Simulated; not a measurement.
# K3Ga2Pt2Mn2, PBEsol: a self-consistent calculation at fixed positions

Program: an electronic-structure code (development build), plane waves with its own PAW datasets. The cell is a stack of two films. It was generated, and needn't be a real material.

## Input

Lengths are in Å, energies in eV and positions fractional. Keys for the starting density, mixing and convergence are left out.

```yaml
crystal:
  lattice:
    - [4.152191, -0.005086, 0.002848]
    - [-0.006772, 5.534444, -0.010049]
    - [0.009983, -0.026458, 14.551591]
  atoms:
    - { symbol: K, position: [0.790016, 0.937535, 0.11379] }
    - { symbol: K, position: [0.233982, 0.935789, 0.344976] }
    - { symbol: K, position: [0.659623, 0.939653, 0.57067] }
    - { symbol: Ga, position: [0.713326, 0.091536, 0.748289] }
    - { symbol: Ga, position: [0.205884, 0.595693, 0.83376] }
    - { symbol: Pt, position: [0.711467, 0.593228, 0.748284] }
    - { symbol: Pt, position: [0.200118, 0.090199, 0.833598] }
    - { symbol: Mn, position: [0.696459, 0.330446, 0.921657] }
    - { symbol: Mn, position: [0.703732, 0.842774, 0.918001] }
kpoints:
  mp_grid: { grid: [4, 3, 2], shift: [0.5, 0.5, 0.0] }
magnetization:
  spin_polarized: false
scf:
  occupations: { method: cold, width: 0.0109 }
  lower_state_search: "off"
hamiltonian:
  pseudopotentials: { kind: paw }
  xc: pbesol
basis:
  ecutwfc: 420
```

## Result

- Free energy: -44533.1624 eV per cell, -4948.1292 eV per atom (its zero depends on the PAW datasets)
- Energy extrapolated to zero smearing: -44533.1620 eV per cell
- Valence electrons: 119
- k-points at the start of the run: 12
- Spin: not polarised

Electrons near each atom are the smooth valence density's integral over a sphere (radii in Å: K 1.40, Ga 1.40, Pt 1.40, Mn 1.40). The spheres may overlap, only waves up to 11 Å⁻¹ are summed, and the values aren't ionic charges.

| Atom | Electrons |
|---|---|
| K 1 | 7.84 |
| K 2 | 7.82 |
| K 3 | 7.87 |
| Ga 4 | 12.27 |
| Ga 5 | 12.25 |
| Pt 6 | 16.96 |
| Pt 7 | 17.02 |
| Mn 8 | 14.09 |
| Mn 9 | 14.20 |

Long-wave Fourier components of the smooth valence density, as its integral over the cell times exp(-iG·r), in electrons:

| h k l | d, Å | Re | Im |
|---|---|---|---|
| 0 0 1 | 14.552 | 34.6 | 61.8 |
| 0 0 2 | 7.276 | -24.6 | 41.1 |
| 0 1 0 | 5.534 | 21.1 | 8.19 |
| 0 1 -1 | 5.179 | -4.29 | 3.03 |
| 0 1 1 | 5.167 | 0.10 | -9.68 |
| 0 0 3 | 4.851 | -21.7 | -0.63 |
| 0 1 -2 | 4.413 | 0.41 | 0.47 |
| 0 1 2 | 4.397 | 7.28 | -2.38 |
| 1 0 0 | 4.152 | -7.30 | 28.8 |
| 1 0 1 | 3.994 | -16.9 | 5.45 |
| 1 0 -1 | 3.991 | 18.7 | 17.6 |
| 0 1 -3 | 3.654 | -4.06 | -1.51 |
| 0 1 3 | 3.641 | 0.50 | 3.53 |
| 0 0 4 | 3.638 | -9.76 | -8.94 |

This state isn't known to be the ground state.
